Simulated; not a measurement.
# Ge2Sn5Rh6, PBE: a self-consistent calculation at fixed positions

Program: an electronic-structure code (development build), plane waves with its own PAW datasets. The cell is disordered. It was generated, and needn't be a real material.

## Input

Lengths are in Å, energies in eV and positions fractional. Keys for the starting density, mixing and convergence are left out.

```yaml
crystal:
  lattice:
    - [6.540195, 0.728516, -0.082824]
    - [0.125122, 5.182428, 4.488048]
    - [0.320338, -1.773579, 5.539842]
  atoms:
    - { symbol: Ge, position: [0.498043, 0.045748, 0.743463] }
    - { symbol: Sn, position: [0.388524, 0.385254, 0.360676] }
    - { symbol: Sn, position: [0.159679, 0.060822, 0.432072] }
    - { symbol: Sn, position: [0.54976, 0.642115, 0.938048] }
    - { symbol: Ge, position: [0.798727, 0.658484, 0.261277] }
    - { symbol: Sn, position: [0.73681, 0.118057, 0.053082] }
    - { symbol: Sn, position: [0.130996, 0.656861, 0.481211] }
    - { symbol: Rh, position: [0.441309, 0.860637, 0.232205] }
    - { symbol: Rh, position: [0.113728, 0.031008, 0.907773] }
    - { symbol: Rh, position: [0.347436, 0.348942, 0.868241] }
    - { symbol: Rh, position: [0.812986, 0.258845, 0.557585] }
    - { symbol: Rh, position: [0.776881, 0.867563, 0.549552] }
    - { symbol: Rh, position: [0.932076, 0.473284, 0.905405] }
kpoints:
  mp_grid: { grid: [3, 3, 4], shift: [0.5, 0.0, 0.0] }
magnetization:
  spin_polarized: false
scf:
  occupations: { method: fermi_dirac }
  lower_state_search: "off"
hamiltonian:
  pseudopotentials: { kind: paw }
  xc: pbe
basis:
  ecutwfc: 420
```

## Result

- Free energy: -77125.6331 eV per cell, -5932.7410 eV per atom (its zero depends on the PAW datasets)
- Energy extrapolated to zero smearing: -77125.4796 eV per cell
- Valence electrons: 200
- k-points at the start of the run: 19
- Spin: not polarised

Electrons near each atom are the smooth valence density's integral over a sphere (radii in Å: Ge 1.40, Sn 1.40, Rh 1.40). The spheres may overlap, only waves up to 11 Å⁻¹ are summed, and the values aren't ionic charges.

| Atom | Electrons |
|---|---|
| Ge 1 | 13.37 |
| Sn 2 | 12.49 |
| Sn 3 | 12.42 |
| Sn 4 | 12.57 |
| Ge 5 | 13.15 |
| Sn 6 | 12.46 |
| Sn 7 | 12.56 |
| Rh 8 | 16.42 |
| Rh 9 | 16.17 |
| Rh 10 | 16.29 |
| Rh 11 | 16.22 |
| Rh 12 | 16.35 |
| Rh 13 | 16.12 |

Long-wave Fourier components of the smooth valence density, as its integral over the cell times exp(-iG·r), in electrons:

| h k l | d, Å | Re | Im |
|---|---|---|---|
| 1 0 0 | 6.549 | -5.03 | 8.28 |
| 0 1 0 | 6.274 | 12.2 | -4.24 |
| 0 0 1 | 5.354 | -0.82 | 7.82 |
| 0 1 1 | 5.211 | 16.0 | -5.46 |
| 1 1 0 | 4.770 | -14.0 | -4.88 |
| 1 -1 0 | 4.324 | 5.05 | 0.96 |
| 1 0 -1 | 4.208 | -11.6 | -9.54 |
| 1 1 1 | 4.185 | -11.6 | -22.6 |
| 1 0 1 | 4.085 | -11.3 | 3.00 |
| 1 -1 -1 | 3.979 | 4.27 | 3.93 |
| 0 1 -1 | 3.455 | -30.1 | -9.56 |
| 0 2 1 | 3.341 | 22.4 | 4.20 |
| 2 0 0 | 3.275 | -7.72 | 19.3 |
| 1 1 -1 | 3.153 | 3.99 | -15.8 |

This state isn't known to be the ground state.
